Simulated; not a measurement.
# Pb2S8Tl4Zr2, PBE: a self-consistent calculation at fixed positions

Program: an electronic-structure code (development build), plane waves with its own PAW datasets. The cell is a crystal's, with a point defect. It was generated, and needn't be a real material.

## Input

Lengths are in Å, energies in eV and positions fractional. Keys for the starting density, mixing and convergence are left out.

```yaml
crystal:
  lattice:
    - [-0.001122, 8.346558, -0.018171]
    - [7.780456, -4.174334, 0.021894]
    - [2.212768, 0.013812, -6.440324]
  atoms:
    - { symbol: Pb, position: [0.644744, 0.009642, 0.739644] }
    - { symbol: S, position: [0.372606, 0.986313, 0.255818] }
    - { symbol: Tl, position: [0.631312, 0.500455, 0.757447] }
    - { symbol: Tl, position: [0.11969, 0.498362, 0.746561] }
    - { symbol: Tl, position: [0.361722, 0.497163, 0.2231] }
    - { symbol: Tl, position: [0.871253, 0.488028, 0.268077] }
    - { symbol: Zr, position: [0.130854, 0.003119, 0.74598] }
    - { symbol: Zr, position: [0.872912, 0.993292, 0.268882] }
    - { symbol: S, position: [0.202773, 0.172835, 0.007693] }
    - { symbol: S, position: [0.005508, 0.822653, 0.515874] }
    - { symbol: Pb, position: [0.78464, 0.796072, 0.993853] }
    - { symbol: S, position: [0.995627, 0.188956, 0.485656] }
    - { symbol: S, position: [0.450467, 0.210798, 0.531827] }
    - { symbol: S, position: [0.226737, 0.789694, 0.953797] }
    - { symbol: S, position: [0.566109, 0.792948, 0.451876] }
    - { symbol: S, position: [0.771846, 0.217842, 0.023715] }
kpoints:
  mp_grid: { grid: [3, 3, 3], shift: [0.5, 0.0, 0.0] }
magnetization:
  spin_polarized: false
scf:
  occupations: { method: fermi_dirac }
  lower_state_search: "off"
hamiltonian:
  pseudopotentials: { kind: paw }
  xc: pbe
basis:
  ecutwfc: 420
```

## Result

- Free energy: -85179.4609 eV per cell, -5323.7163 eV per atom (its zero depends on the PAW datasets)
- Energy extrapolated to zero smearing: -85179.2811 eV per cell
- Valence electrons: 152
- k-points at the start of the run: 14
- Spin: not polarised

Electrons near each atom are the smooth valence density's integral over a sphere (radii in Å: Pb 1.40, S 1.32, Tl 1.40, Zr 1.40). The spheres may overlap, only waves up to 11 Å⁻¹ are summed, and the values aren't ionic charges.

| Atom | Electrons |
|---|---|
| Pb 1 | 11.91 |
| S 2 | 4.82 |
| Tl 3 | 11.16 |
| Tl 4 | 11.15 |
| Tl 5 | 11.15 |
| Tl 6 | 11.16 |
| Zr 7 | 10.13 |
| Zr 8 | 10.14 |
| S 9 | 5.24 |
| S 10 | 5.35 |
| Pb 11 | 12.23 |
| S 12 | 5.37 |
| S 13 | 5.17 |
| S 14 | 5.22 |
| S 15 | 5.27 |
| S 16 | 5.20 |

Long-wave Fourier components of the smooth valence density, as its integral over the cell times exp(-iG·r), in electrons:

| h k l | d, Å | Re | Im |
|---|---|---|---|
| 0 1 0 | 7.362 | 7.86 | 5.76 |
| 1 -1 0 | 7.266 | 13.9 | 5.55 |
| 1 0 0 | 7.256 | 10.5 | 13.4 |
| 0 0 1 | 6.444 | 5.52 | 7.55 |
| 0 1 1 | 5.882 | -2.24 | 13.4 |
| 1 0 1 | 5.263 | 4.06 | 0.43 |
| 1 -1 -1 | 5.244 | -1.70 | 4.36 |
| 1 -1 1 | 4.487 | 10.5 | -3.46 |
| 1 0 -1 | 4.470 | -1.07 | 6.25 |
| 1 -2 0 | 4.234 | 6.93 | -3.63 |
| 1 1 0 | 4.228 | -2.54 | 6.53 |
| 0 1 -1 | 4.220 | -1.08 | 0.17 |
| 2 -1 0 | 4.173 | -3.47 | 0.56 |
| 1 1 1 | 4.102 | -2.06 | -0.62 |

This state isn't known to be the ground state.
